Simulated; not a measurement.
# Ba2Ti2O6H, PBE: a self-consistent calculation at fixed positions

Program: an electronic-structure code (development build), plane waves with its own PAW datasets. The cell is a crystal's, with a point defect. It was generated, and needn't be a real material.

## Input

Lengths are in Å, energies in eV and positions fractional. Keys for the starting density, mixing and convergence are left out.

```yaml
crystal:
  lattice:
    - [8.189318, 0.045561, -0.017799]
    - [0.022781, 4.152272, 0.049198]
    - [-0.0089, 0.049198, 4.10108]
  atoms:
    - { symbol: Ba, position: [0.003588, 0.004533, 0.004524] }
    - { symbol: Ba, position: [0.500638, 0.995966, 0.001911] }
    - { symbol: Ti, position: [0.25003, 0.493106, 0.496285] }
    - { symbol: Ti, position: [0.751129, 0.501048, 0.501522] }
    - { symbol: O, position: [0.249719, 0.497887, 0.99642] }
    - { symbol: O, position: [0.745798, 0.504321, 0.011157] }
    - { symbol: O, position: [0.00414, 0.50906, 0.495154] }
    - { symbol: O, position: [0.50866, 0.516538, 0.492237] }
    - { symbol: O, position: [0.25041, 0.980987, 0.49641] }
    - { symbol: O, position: [0.740059, 0.992488, 0.510255] }
    - { symbol: H, position: [0.445805, 0.545421, 0.323879] }
kpoints:
  mp_grid: { grid: [3, 4, 5], shift: [0.0, 0.5, 0.5] }
magnetization:
  spin_polarized: false
scf:
  occupations: { method: fermi_dirac }
  lower_state_search: "off"
hamiltonian:
  pseudopotentials: { kind: paw }
  xc: pbe
basis:
  ecutwfc: 420
```

## Result

- Free energy: -20332.2625 eV per cell, -1848.3875 eV per atom (its zero depends on the PAW datasets)
- Energy extrapolated to zero smearing: -20332.2003 eV per cell
- Valence electrons: 81
- k-points at the start of the run: 30
- Spin: not polarised

Electrons near each atom are the smooth valence density's integral over a sphere (radii in Å: Ba 1.40, Ti 1.40, O 0.95, H 0.66). The spheres may overlap, only waves up to 11 Å⁻¹ are summed, and the values aren't ionic charges.

| Atom | Electrons |
|---|---|
| Ba 1 | 7.39 |
| Ba 2 | 7.42 |
| Ti 3 | 11.47 |
| Ti 4 | 11.40 |
| O 5 | 5.66 |
| O 6 | 5.66 |
| O 7 | 5.65 |
| O 8 | 6.03 |
| O 9 | 5.65 |
| O 10 | 5.65 |
| H 11 | 1.44 |

Long-wave Fourier components of the smooth valence density, as its integral over the cell times exp(-iG·r), in electrons:

| h k l | d, Å | Re | Im |
|---|---|---|---|
| 1 0 0 | 8.189 | -1.18 | -0.30 |
| 0 1 0 | 4.151 | -17.8 | 1.67 |
| 0 0 1 | 4.100 | -17.5 | -1.40 |
| 2 0 0 | 4.094 | -16.8 | -1.50 |
| 1 1 0 | 3.719 | -0.01 | -0.67 |
| 1 -1 0 | 3.686 | 0.42 | 0.70 |
| 1 0 -1 | 3.673 | 0.78 | -0.63 |
| 1 0 1 | 3.660 | -0.04 | 0.44 |
| 0 1 1 | 2.953 | 12.3 | -0.05 |
| 2 1 0 | 2.931 | 11.5 | 0.09 |
| 2 0 -1 | 2.904 | 11.2 | 1.27 |
| 2 -1 0 | 2.899 | 11.3 | -0.43 |
| 2 0 1 | 2.891 | 11.6 | -0.12 |
| 0 1 -1 | 2.883 | 11.5 | -2.39 |

This state isn't known to be the ground state.
